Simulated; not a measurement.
# NaScSe2, PBE0: a self-consistent calculation at fixed positions

Program: an electronic-structure code (development build), plane waves with its own PAW datasets. The cell is strained, with displaced atoms. It was generated, and needn't be a real material.

## Input

Lengths are in Å, energies in eV and positions fractional. Keys for the starting density, mixing and convergence are left out.

```yaml
crystal:
  lattice:
    - [1.87921, 3.302328, -0.060576]
    - [-1.919086, 3.325351, -0.017163]
    - [-0.063171, -2.288274, 6.805019]
  atoms:
    - { symbol: Na, position: [0.002815, 0.016507, 0.963944] }
    - { symbol: Sc, position: [0.560081, 0.504884, 0.507733] }
    - { symbol: Se, position: [0.2107, 0.244645, 0.706916] }
    - { symbol: Se, position: [0.751355, 0.811419, 0.262556] }
kpoints:
  mp_grid: { grid: [2, 2, 1], shift: [0, 0, 0] }
magnetization:
  spin_polarized: false
scf:
  occupations: { method: gaussian, width: 0.0409 }
hamiltonian:
  pseudopotentials: { kind: paw }
  xc: pbe0
basis:
  ecutwfc: 420
```

## Result

The hybrid ran on the mesh above. Its free energy and density were then corrected to a 6×6×3 mesh, by adding the change that a PBE run showed between the two meshes.

- Free energy: -14570.1698 eV per cell, -3642.5425 eV per atom (its zero depends on the PAW datasets)
- Valence electrons: 52
- k-points at the start of the run: 4
- Spin: not polarised

Electrons near each atom are the smooth valence density's integral over a sphere (radii in Å: Na 1.40, Sc 1.40, Se 1.40). The spheres may overlap, only waves up to 11 Å⁻¹ are summed, and the values aren't ionic charges.

| Atom | Electrons |
|---|---|
| Na 1 | 8.34 |
| Sc 2 | 9.63 |
| Se 3 | 15.38 |
| Se 4 | 15.16 |

Long-wave Fourier components of the smooth valence density, as its integral over the cell times exp(-iG·r), in electrons:

| h k l | d, Å | Re | Im |
|---|---|---|---|
| 0 0 1 | 6.776 | -6.57 | 1.74 |
| 0 0 2 | 3.388 | -8.70 | -1.82 |
| 1 1 -1 | 3.282 | -3.53 | 0.62 |
| 0 1 0 | 3.274 | 4.92 | -1.39 |
| 1 0 0 | 3.219 | 3.65 | 2.65 |
| 1 0 -1 | 3.148 | -9.86 | -4.33 |
| 0 1 -1 | 3.142 | -8.85 | 4.00 |
| 1 1 0 | 3.128 | -8.55 | -2.21 |
| 1 1 -2 | 2.806 | 31.3 | -10.5 |
| 0 1 1 | 2.786 | 31.4 | -1.20 |
| 1 0 1 | 2.716 | 30.4 | 3.15 |
| 1 0 -2 | 2.592 | 4.64 | -1.56 |
| 0 1 -2 | 2.558 | 2.45 | -4.62 |
| 1 1 1 | 2.539 | 10.9 | 3.37 |

This state isn't known to be the ground state.
